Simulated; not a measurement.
# US, r2SCAN: a self-consistent calculation at fixed positions

Program: an electronic-structure code (development build), plane waves with its own PAW datasets. The cell is a known structure type with other elements put in, at an estimated volume. It was generated, and needn't be a real material.

## Input

Lengths are in Å, energies in eV and positions fractional. Keys for the starting density, mixing and convergence are left out.

```yaml
crystal:
  lattice:
    - [0.0, 2.871518, 2.871518]
    - [2.871518, 0.0, 2.871518]
    - [2.871518, 2.871518, 0.0]
  atoms:
    - { symbol: U, position: [0.0, 0.0, 0.0] }
    - { symbol: S, position: [0.5, 0.5, 0.5] }
kpoints:
  mp_grid: { grid: [5, 5, 5], shift: [0.0, 0.0, 0.0] }
magnetization:
  spin_polarized: false
scf:
  occupations: { method: fermi_dirac }
hamiltonian:
  pseudopotentials: { kind: paw }
  xc: r2scan
basis:
  ecutwfc: 500
```

## Result

- Free energy: -15007.2468 eV per cell, -7503.6234 eV per atom (its zero depends on the PAW datasets)
- Energy extrapolated to zero smearing: -15007.1113 eV per cell
- Valence electrons: 20
- k-points at the start of the run: 63 (the crystal's symmetry wasn't imposed)
- Spin: not polarised

Electrons near each atom are the smooth valence density's integral over a sphere (radii in Å: U 1.40, S 1.32). The spheres may overlap, only waves up to 11 Å⁻¹ are summed, and the values aren't ionic charges.

| Atom | Electrons |
|---|---|
| U 1 | 10.82 |
| S 2 | 5.50 |

Long-wave Fourier components of the smooth valence density, as the integral over the cell of the density times exp(-iG·r), in electrons:

| h k l | d, Å | Re | Im |
|---|---|---|---|
| 0 0 1 | 3.316 | 3.27 | 0.00 |
| 0 1 0 | 3.316 | 3.27 | 0.00 |
| 1 0 0 | 3.316 | 3.27 | 0.00 |
| 1 1 1 | 3.316 | 3.27 | 0.00 |
| 0 1 1 | 2.872 | 7.45 | 0.00 |
| 1 0 1 | 2.872 | 7.45 | 0.00 |
| 1 1 0 | 2.872 | 7.45 | 0.00 |
| 0 1 -1 | 2.030 | 3.05 | 0.00 |
| 1 0 -1 | 2.030 | 3.05 | 0.00 |
| 1 1 2 | 2.030 | 3.05 | 0.00 |
| 1 -1 0 | 2.030 | 3.05 | 0.00 |
| 1 2 1 | 2.030 | 3.05 | 0.00 |
| 2 1 1 | 2.030 | 3.05 | 0.00 |
| 0 1 2 | 1.732 | 0.86 | 0.00 |

This state isn't known to be the ground state.
